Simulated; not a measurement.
# Yb4Si8Fe4, PBEsol: a self-consistent calculation at fixed positions

Program: an electronic-structure code (development build), plane waves with its own PAW datasets. The cell is a known structure type with other elements put in, at an estimated volume. It was generated, and needn't be a real material.

## Input

Lengths are in Å, energies in eV and positions fractional. Keys for the starting density, mixing and convergence are left out.

```yaml
crystal:
  lattice:
    - [0.0, 8.27241887, 0.0]
    - [4.01807654, 0.0, 0.0]
    - [2.00903877, 4.13620894, -7.73039353]
  atoms:
    - { symbol: Yb, position: [0.29667, 0.29667, 0.40666] }
    - { symbol: Yb, position: [0.70333, 0.70333, 0.59334] }
    - { symbol: Yb, position: [0.73885, 0.5, 0.0] }
    - { symbol: Yb, position: [0.26115, 0.5, 0.0] }
    - { symbol: Si, position: [0.6464, 0.30344, 0.39312] }
    - { symbol: Si, position: [0.96048, 0.30344, 0.39312] }
    - { symbol: Si, position: [0.3536, 0.69656, 0.60688] }
    - { symbol: Si, position: [0.03952, 0.69656, 0.60688] }
    - { symbol: Si, position: [0.07936, 0.07936, 0.84128] }
    - { symbol: Si, position: [0.92064, 0.92064, 0.15872] }
    - { symbol: Si, position: [0.42308, 0.92308, 0.15384] }
    - { symbol: Si, position: [0.57692, 0.07692, 0.84616] }
    - { symbol: Fe, position: [0.39905, 0.14754, 0.70492] }
    - { symbol: Fe, position: [0.89603, 0.14754, 0.70492] }
    - { symbol: Fe, position: [0.60095, 0.85246, 0.29508] }
    - { symbol: Fe, position: [0.10397, 0.85246, 0.29508] }
kpoints:
  mp_grid: { grid: [3, 5, 3], shift: [0.0, 0.5, 0.5] }
magnetization:
  spin_polarized: false
scf:
  occupations: { method: fermi_dirac }
  lower_state_search: "off"
hamiltonian:
  pseudopotentials: { kind: paw }
  xc: pbesol
basis:
  ecutwfc: 420
```

## Result

- Free energy: -77481.8073 eV per cell, -4842.6130 eV per atom (its zero depends on the PAW datasets)
- Energy extrapolated to zero smearing: -77481.3995 eV per cell
- Valence electrons: 192
- k-points at the start of the run: 16
- Spin: not polarised

Electrons near each atom are the smooth valence density's integral over a sphere (radii in Å: Yb 1.40, Si 1.40, Fe 1.40). The spheres may overlap, only waves up to 11 Å⁻¹ are summed, and the values aren't ionic charges.

| Atom | Electrons |
|---|---|
| Yb 1 | 22.32 |
| Yb 2 | 22.32 |
| Yb 3 | 22.06 |
| Yb 4 | 22.06 |
| Si 5 | 3.64 |
| Si 6 | 3.64 |
| Si 7 | 3.64 |
| Si 8 | 3.64 |
| Si 9 | 3.41 |
| Si 10 | 3.41 |
| Si 11 | 3.66 |
| Si 12 | 3.66 |
| Fe 13 | 16.24 |
| Fe 14 | 16.24 |
| Fe 15 | 16.24 |
| Fe 16 | 16.24 |

Long-wave Fourier components of the smooth valence density, as its integral over the cell times exp(-iG·r), in electrons:

| h k l | d, Å | Re | Im |
|---|---|---|---|
| 0 0 1 | 7.730 | -12.5 | 0.00 |
| 1 0 0 | 7.294 | -14.0 | 0.00 |
| 1 0 1 | 7.294 | -14.0 | 0.00 |
| 1 0 2 | 4.374 | 23.7 | 0.00 |
| 1 0 -1 | 4.374 | 23.7 | 0.00 |
| 2 0 1 | 4.136 | -47.9 | 0.00 |
| 0 1 0 | 3.889 | -12.7 | 0.00 |
| 0 1 1 | 3.889 | -12.7 | 0.00 |
| 0 0 2 | 3.865 | 6.67 | 0.00 |
| 2 0 0 | 3.647 | -46.5 | 0.00 |
| 2 0 2 | 3.647 | -46.5 | 0.00 |
| 1 1 1 | 3.614 | 34.7 | 0.00 |
| 1 -1 0 | 3.614 | 34.7 | 0.00 |
| 1 1 0 | 3.274 | -24.0 | 0.00 |

This state isn't known to be the ground state.
